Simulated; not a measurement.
# Ni2F4, revPBE0: a self-consistent calculation at fixed positions

Program: an electronic-structure code (development build), plane waves with its own PAW datasets. The cell is a known structure type with other elements put in, at an estimated volume. It was generated, and needn't be a real material.

## Input

Lengths are in Å, energies in eV and positions fractional. Keys for the starting density, mixing and convergence are left out.

```yaml
crystal:
  lattice:
    - [4.478685, 0.0, 0.0]
    - [0.0, 4.478685, 0.0]
    - [0.0, 0.0, 2.983188]
  atoms:
    - { symbol: Ni, position: [0.0, 0.0, 0.0], spin: 2.0 }
    - { symbol: Ni, position: [0.5, 0.5, 0.5], spin: -2.0 }
    - { symbol: F, position: [0.3024, 0.3024, 0.0] }
    - { symbol: F, position: [0.1976, 0.8024, 0.5] }
    - { symbol: F, position: [0.6976, 0.6976, 0.0] }
    - { symbol: F, position: [0.8024, 0.1976, 0.5] }
kpoints:
  mp_grid: { grid: [4, 4, 6], shift: [0, 0, 0] }
magnetization:
  spin_polarized: true
scf:
  occupations: { method: fermi_dirac }
hamiltonian:
  pseudopotentials: { kind: paw }
  xc: revpbe0
basis:
  ecutwfc: 420
```

## Result

- Free energy: -14921.3779 eV per cell, -2486.8963 eV per atom (its zero depends on the PAW datasets)
- Energy extrapolated to zero smearing: -14921.3779 eV per cell
- Valence electrons: 64
- k-points at the start of the run: 28
- Spin: collinear
- Total spin moment of the cell: about 0.0 μB

Electrons near each atom are the smooth valence density's integral over a sphere (radii in Å: Ni 1.38, F 0.96). The spheres may overlap, only waves up to 11 Å⁻¹ are summed, and the values aren't ionic charges. The spin moments are the program's own, from other spheres that don't overlap.

| Atom | Electrons | Spin moment, μB |
|---|---|---|
| Ni 1 | 18.11 | 1.73 |
| Ni 2 | 18.11 | -1.73 |
| F 3 | 6.84 | -0.03 |
| F 4 | 6.84 | 0.03 |
| F 5 | 6.84 | -0.03 |
| F 6 | 6.84 | 0.03 |

Long-wave Fourier components of the smooth valence density, as its integral over the cell times exp(-iG·r), in electrons:

| h k l | d, Å | Re | Im |
|---|---|---|---|
| 1 1 0 | 3.167 | 29.8 | 0.00 |
| 1 -1 0 | 3.167 | 29.8 | 0.00 |
| 0 1 1 | 2.483 | 18.1 | 0.00 |
| 0 1 -1 | 2.483 | 18.1 | 0.00 |
| 1 0 1 | 2.483 | 18.1 | 0.00 |
| 1 0 -1 | 2.483 | 18.1 | 0.00 |
| 0 2 0 | 2.239 | 8.71 | 0.00 |
| 2 0 0 | 2.239 | 8.71 | 0.00 |
| 1 1 1 | 2.171 | -15.7 | 0.00 |
| 1 1 -1 | 2.171 | -15.7 | 0.00 |
| 1 -1 1 | 2.171 | 15.7 | 0.00 |
| 1 -1 -1 | 2.171 | 15.7 | 0.00 |
| 1 2 0 | 2.003 | 9.33 | 0.00 |
| 1 -2 0 | 2.003 | -9.33 | 0.00 |

This state isn't known to be the ground state.
